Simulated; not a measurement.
# S8La4Cd2, revPBE: a self-consistent calculation at fixed positions

Program: an electronic-structure code (development build), plane waves with its own PAW datasets. The cell is a known structure type with other elements put in, at an estimated volume, with no exact symmetry. It was generated, and needn't be a real material.

## Input

Lengths are in Å, energies in eV and positions fractional. Keys for the starting density, mixing and convergence are left out.

```yaml
crystal:
  lattice:
    - [0.19316402, 5.79522931, 5.96420029]
    - [6.27610935, 0.14430415, 6.01306117]
    - [6.11335613, 5.68133595, 0.30705737]
  atoms:
    - { symbol: S, position: [0.365281, 0.382111, 0.378716] }
    - { symbol: S, position: [0.369671, 0.884992, 0.876918] }
    - { symbol: S, position: [0.368494, 0.379636, 0.884098] }
    - { symbol: S, position: [0.857085, 0.388276, 0.869065] }
    - { symbol: S, position: [0.859937, 0.396326, 0.380757] }
    - { symbol: S, position: [0.860733, 0.880096, 0.866294] }
    - { symbol: S, position: [0.407529, 0.877126, 0.354207] }
    - { symbol: S, position: [0.86616, 0.867644, 0.392194] }
    - { symbol: La, position: [0.627927, 0.603397, 0.664221] }
    - { symbol: La, position: [0.1044, 0.626794, 0.625713] }
    - { symbol: La, position: [0.639967, 0.610298, 0.136571] }
    - { symbol: La, position: [0.609172, 0.138535, 0.620854] }
    - { symbol: Cd, position: [0.010689, 0.995388, 0.006952] }
    - { symbol: Cd, position: [0.246874, 0.248471, 0.261195] }
kpoints:
  mp_grid: { grid: [3, 3, 3], shift: [0.0, 0.5, 0.5] }
magnetization:
  spin_polarized: false
scf:
  occupations: { method: fermi_dirac }
  lower_state_search: "off"
hamiltonian:
  pseudopotentials: { kind: paw }
  xc: revpbe
basis:
  ecutwfc: 420
```

## Result

- Free energy: -48806.7731 eV per cell, -3486.1981 eV per atom (its zero depends on the PAW datasets)
- Energy extrapolated to zero smearing: -48806.7724 eV per cell
- Valence electrons: 132
- k-points at the start of the run: 14
- Spin: not polarised

Electrons near each atom are the smooth valence density's integral over a sphere (radii in Å: S 1.32, La 1.40, Cd 1.40). The spheres may overlap, only waves up to 11 Å⁻¹ are summed, and the values aren't ionic charges.

| Atom | Electrons |
|---|---|
| S 1 | 5.39 |
| S 2 | 5.39 |
| S 3 | 5.39 |
| S 4 | 5.51 |
| S 5 | 5.41 |
| S 6 | 5.33 |
| S 7 | 5.30 |
| S 8 | 5.42 |
| La 9 | 8.28 |
| La 10 | 8.18 |
| La 11 | 8.22 |
| La 12 | 8.18 |
| Cd 13 | 18.64 |
| Cd 14 | 18.68 |

Long-wave Fourier components of the smooth valence density, as its integral over the cell times exp(-iG·r), in electrons:

| h k l | d, Å | Re | Im |
|---|---|---|---|
| 1 1 1 | 7.010 | 8.27 | 3.63 |
| 0 1 0 | 6.773 | 3.65 | -6.37 |
| 1 0 0 | 6.724 | 5.56 | -4.86 |
| 0 0 1 | 6.540 | 5.65 | -5.86 |
| 0 1 1 | 6.090 | 0.40 | 0.81 |
| 1 1 0 | 5.823 | -2.41 | -1.13 |
| 1 0 1 | 5.662 | -2.09 | -0.99 |
| 1 2 1 | 4.340 | 31.9 | -1.44 |
| 1 1 2 | 4.153 | 31.9 | 0.79 |
| 2 1 1 | 4.153 | 31.4 | -4.83 |
| 1 -1 0 | 4.140 | 31.8 | -5.61 |
| 1 0 -1 | 4.089 | 31.1 | -0.15 |
| 0 1 -1 | 3.972 | 30.8 | 3.56 |
| 1 2 2 | 3.714 | 20.0 | -26.0 |

This state isn't known to be the ground state.
